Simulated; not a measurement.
# GaAs, a composed functional: a self-consistent calculation at fixed positions

Program: an electronic-structure code (development build), plane waves with its own PAW datasets. The cell matches entry 9008845 of the Crystallography Open Database, at 0.984 times its volume per atom.

## Input

Lengths are in Å, energies in eV and positions fractional. Keys for the starting density, mixing and convergence are left out.

```yaml
crystal:
  lattice:
    - [0.0, 2.811806, 2.811806]
    - [2.811806, 0.0, 2.811806]
    - [2.811806, 2.811806, 0.0]
  atoms:
    - { symbol: Ga, position: [0.0, 0.0, 0.0] }
    - { symbol: As, position: [0.25, 0.25, 0.25] }
kpoints:
  mp_grid: { grid: [6, 6, 6], shift: [0.0, 0.0, 0.0] }
magnetization:
  spin_polarized: false
scf:
  occupations: { method: cold, width: 0.0506 }
  lower_state_search: "off"
hamiltonian:
  pseudopotentials: { kind: paw }
  xc:
    exchange: { pbe: { weight: 1.0, kappa: 1.143, mu: 0.1957 } }
    correlation: { pbe: { weight: 1.0, beta: 0.0392 } }
basis:
  ecutwfc: 420
```

## Result

- Free energy: -8639.3122 eV per cell, -4319.6561 eV per atom (its zero depends on the PAW datasets)
- Energy extrapolated to zero smearing: -8639.3122 eV per cell
- Valence electrons: 28
- k-points at the start of the run: 16
- Spin: not polarised

Electrons near each atom are the smooth valence density's integral over a sphere (radii in Å: Ga 1.40, As 1.40). The spheres may overlap, only waves up to 11 Å⁻¹ are summed, and the values aren't ionic charges.

| Atom | Electrons |
|---|---|
| Ga 1 | 12.18 |
| As 2 | 14.29 |

Long-wave Fourier components of the smooth valence density, as its integral over the cell times exp(-iG·r), in electrons:

| h k l | d, Å | Re | Im |
|---|---|---|---|
| 0 1 0 | 3.247 | 9.46 | -10.6 |
| 1 0 0 | 3.247 | 9.46 | -10.6 |
| 1 1 1 | 3.247 | 9.46 | 10.6 |
| 0 0 1 | 3.247 | 9.46 | -10.6 |
| 0 1 1 | 2.812 | -0.90 | 0.00 |
| 1 0 1 | 2.812 | -0.90 | 0.00 |
| 1 1 0 | 2.812 | -0.90 | 0.00 |
| 1 -1 0 | 1.988 | 14.0 | 0.00 |
| 1 2 1 | 1.988 | 14.0 | 0.00 |
| 2 1 1 | 1.988 | 14.0 | 0.00 |
| 0 1 -1 | 1.988 | 14.0 | 0.00 |
| 1 0 -1 | 1.988 | 14.0 | 0.00 |
| 1 1 2 | 1.988 | 14.0 | 0.00 |
| 0 2 1 | 1.696 | 5.98 | 5.88 |

This state isn't known to be the ground state.
